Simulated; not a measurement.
# H2Hf, r2SCAN: a self-consistent calculation at fixed positions

Program: an electronic-structure code (development build), plane waves with its own PAW datasets. The cell is disordered. It was generated, and needn't be a real material.

## Input

Lengths are in Å, energies in eV and positions fractional. Keys for the starting density, mixing and convergence are left out.

```yaml
crystal:
  lattice:
    - [3.240504, -0.316615, 0.499498]
    - [-0.097818, 2.973449, -0.182246]
    - [-0.189856, -0.440003, 3.033977]
  atoms:
    - { symbol: H, position: [0.116752, 0.845932, 0.085697] }
    - { symbol: H, position: [0.374722, 0.779699, 0.31982] }
    - { symbol: Hf, position: [0.608345, 0.39773, 0.719887] }
kpoints:
  mp_grid: { grid: [6, 6, 6], shift: [0.5, 0.5, 0.0] }
magnetization:
  spin_polarized: false
scf:
  occupations: { method: gaussian, width: 0.2152 }
  lower_state_search: "off"
hamiltonian:
  pseudopotentials: { kind: paw }
  xc: r2scan
basis:
  ecutwfc: 500
```

## Result

- Free energy: -15763.9448 eV per cell, -5254.6483 eV per atom (its zero depends on the PAW datasets)
- Energy extrapolated to zero smearing: -15763.9359 eV per cell
- Valence electrons: 28
- k-points at the start of the run: 108
- Spin: not polarised

Electrons near each atom are the smooth valence density's integral over a sphere (radii in Å: H 0.66, Hf 1.40). The spheres may overlap, only waves up to 11 Å⁻¹ are summed, and the values aren't ionic charges.

| Atom | Electrons |
|---|---|
| H 1 | 0.60 |
| H 2 | 0.69 |
| Hf 3 | 24.06 |

Long-wave Fourier components of the smooth valence density, as its integral over the cell times exp(-iG·r), in electrons:

| h k l | d, Å | Re | Im |
|---|---|---|---|
| 1 0 0 | 3.253 | -14.3 | 10.6 |
| 0 0 1 | 3.000 | -2.93 | 16.2 |
| 0 1 0 | 2.899 | -13.1 | -8.95 |
| 0 1 -1 | 2.316 | -6.62 | 13.0 |
| 1 -1 0 | 2.306 | 2.95 | -13.8 |
| 1 0 1 | 2.296 | -6.54 | -12.3 |
| 1 0 -1 | 2.125 | 10.9 | 8.12 |
| 1 1 0 | 2.046 | 13.1 | -0.75 |
| 1 -1 1 | 2.043 | 11.4 | 5.05 |
| 0 1 1 | 1.911 | 9.14 | -7.80 |
| 1 1 -1 | 1.762 | -1.91 | -9.49 |
| 1 -1 -1 | 1.669 | -9.42 | -1.08 |
| 1 1 1 | 1.627 | -1.41 | 8.84 |
| 2 0 0 | 1.627 | 2.00 | -9.04 |

This state isn't known to be the ground state.
